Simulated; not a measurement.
# C2PtRb2, PBE: a self-consistent calculation at fixed positions

Program: an electronic-structure code (development build), plane waves with its own PAW datasets. The cell is strained, with displaced atoms. It was generated, and needn't be a real material.

## Input

Lengths are in Å, energies in eV and positions fractional. Keys for the starting density, mixing and convergence are left out.

```yaml
crystal:
  lattice:
    - [5.161042, 0.055113, 0.065774]
    - [-2.532792, 4.584214, 0.094375]
    - [0.064006, 0.143, 5.190372]
  atoms:
    - { symbol: C, position: [0.002815, 0.012686, 0.373074] }
    - { symbol: C, position: [0.984309, 0.948177, 0.624861] }
    - { symbol: Pt, position: [0.991404, 0.018441, 0.015267] }
    - { symbol: Rb, position: [0.352106, 0.707395, 0.259321] }
    - { symbol: Rb, position: [0.649306, 0.346586, 0.741785] }
kpoints:
  mp_grid: { grid: [4, 4, 4], shift: [0.5, 0.5, 0.0] }
magnetization:
  spin_polarized: false
scf:
  occupations: { method: fermi_dirac, width: 0.0862 }
  lower_state_search: "off"
hamiltonian:
  pseudopotentials: { kind: paw }
  xc: pbe
basis:
  ecutwfc: 420
```

## Result

- Free energy: -19559.2618 eV per cell, -3911.8524 eV per atom (its zero depends on the PAW datasets)
- Energy extrapolated to zero smearing: -19559.2617 eV per cell
- Valence electrons: 44
- k-points at the start of the run: 32
- Spin: not polarised

Electrons near each atom are the smooth valence density's integral over a sphere (radii in Å: C 1.06, Pt 1.40, Rb 1.40). The spheres may overlap, only waves up to 11 Å⁻¹ are summed, and the values aren't ionic charges.

| Atom | Electrons |
|---|---|
| C 1 | 4.31 |
| C 2 | 4.14 |
| Pt 3 | 17.37 |
| Rb 4 | 7.50 |
| Rb 5 | 7.50 |

Long-wave Fourier components of the smooth valence density, as its integral over the cell times exp(-iG·r), in electrons:

| h k l | d, Å | Re | Im |
|---|---|---|---|
| 0 0 1 | 5.183 | 9.59 | -1.46 |
| 0 1 0 | 4.606 | 15.6 | -0.01 |
| 1 0 0 | 4.540 | 13.6 | 1.07 |
| 1 -1 0 | 4.463 | 14.7 | 0.94 |
| 0 1 1 | 3.541 | 16.9 | -4.84 |
| 1 0 1 | 3.500 | 0.61 | -0.65 |
| 1 -1 -1 | 3.392 | -0.73 | 2.19 |
| 1 -1 1 | 3.373 | 17.5 | 2.53 |
| 0 1 -1 | 3.353 | 0.81 | 0.78 |
| 1 0 -1 | 3.336 | 16.3 | 1.66 |
| 1 1 0 | 2.662 | 20.0 | -1.13 |
| 1 -2 0 | 2.616 | 18.9 | 4.10 |
| 0 0 2 | 2.592 | 2.53 | -1.86 |
| 2 -1 0 | 2.579 | 19.1 | 2.93 |

This state isn't known to be the ground state.
